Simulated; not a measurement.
# Ni2LaSi2, a composed functional: a self-consistent calculation at fixed positions

Program: an electronic-structure code (development build), plane waves with its own PAW datasets. The cell matches entry 1537825 of the Crystallography Open Database, at 1.018 times its volume per atom.

## Input

Lengths are in Å, energies in eV and positions fractional. Keys for the starting density, mixing and convergence are left out.

```yaml
crystal:
  lattice:
    - [0.0, 4.127337, 0.0]
    - [4.127337, 0.0, 0.0]
    - [2.063668, 2.063668, -4.877762]
  atoms:
    - { symbol: Ni, position: [0.75, 0.25, 0.5] }
    - { symbol: Ni, position: [0.25, 0.75, 0.5] }
    - { symbol: La, position: [0.0, 0.0, 0.0] }
    - { symbol: Si, position: [0.375, 0.375, 0.25] }
    - { symbol: Si, position: [0.625, 0.625, 0.75] }
kpoints:
  mp_grid: { grid: [5, 5, 4], shift: [0.5, 0.5, 0.0] }
magnetization:
  spin_polarized: false
scf:
  occupations: { method: fermi_dirac, width: 0.1319 }
  lower_state_search: "off"
hamiltonian:
  pseudopotentials: { kind: paw }
  xc: { exchange: { slater: 0.24, pbe: 0.76 }, correlation: pbe }
basis:
  ecutwfc: 420
```

## Result

- Free energy: -19081.6579 eV per cell, -3816.3316 eV per atom (its zero depends on the PAW datasets)
- Energy extrapolated to zero smearing: -19081.5460 eV per cell
- Valence electrons: 55
- k-points at the start of the run: 33
- Spin: not polarised

Electrons near each atom are the smooth valence density's integral over a sphere (radii in Å: Ni 1.38, La 1.40, Si 1.40). The spheres may overlap, only waves up to 11 Å⁻¹ are summed, and the values aren't ionic charges.

| Atom | Electrons |
|---|---|
| Ni 1 | 17.79 |
| Ni 2 | 17.79 |
| La 3 | 8.32 |
| Si 4 | 3.59 |
| Si 5 | 3.59 |

Long-wave Fourier components of the smooth valence density, as its integral over the cell times exp(-iG·r), in electrons:

| h k l | d, Å | Re | Im |
|---|---|---|---|
| 0 0 1 | 4.878 | -24.9 | 0.00 |
| 0 1 0 | 3.801 | 3.07 | 0.00 |
| 0 1 1 | 3.801 | 3.07 | 0.00 |
| 1 0 0 | 3.801 | 3.07 | 0.00 |
| 1 0 1 | 3.801 | 3.07 | 0.00 |
| 1 1 1 | 2.918 | -21.1 | 0.00 |
| 1 -1 0 | 2.918 | -21.1 | 0.00 |
| 0 1 2 | 2.554 | 3.71 | 0.00 |
| 0 1 -1 | 2.554 | 3.71 | 0.00 |
| 1 0 2 | 2.554 | 3.71 | 0.00 |
| 1 0 -1 | 2.554 | 3.71 | 0.00 |
| 1 1 0 | 2.504 | 27.3 | 0.00 |
| 1 1 2 | 2.504 | 27.3 | 0.00 |
| 1 -1 1 | 2.504 | 27.3 | 0.00 |

This state isn't known to be the ground state.
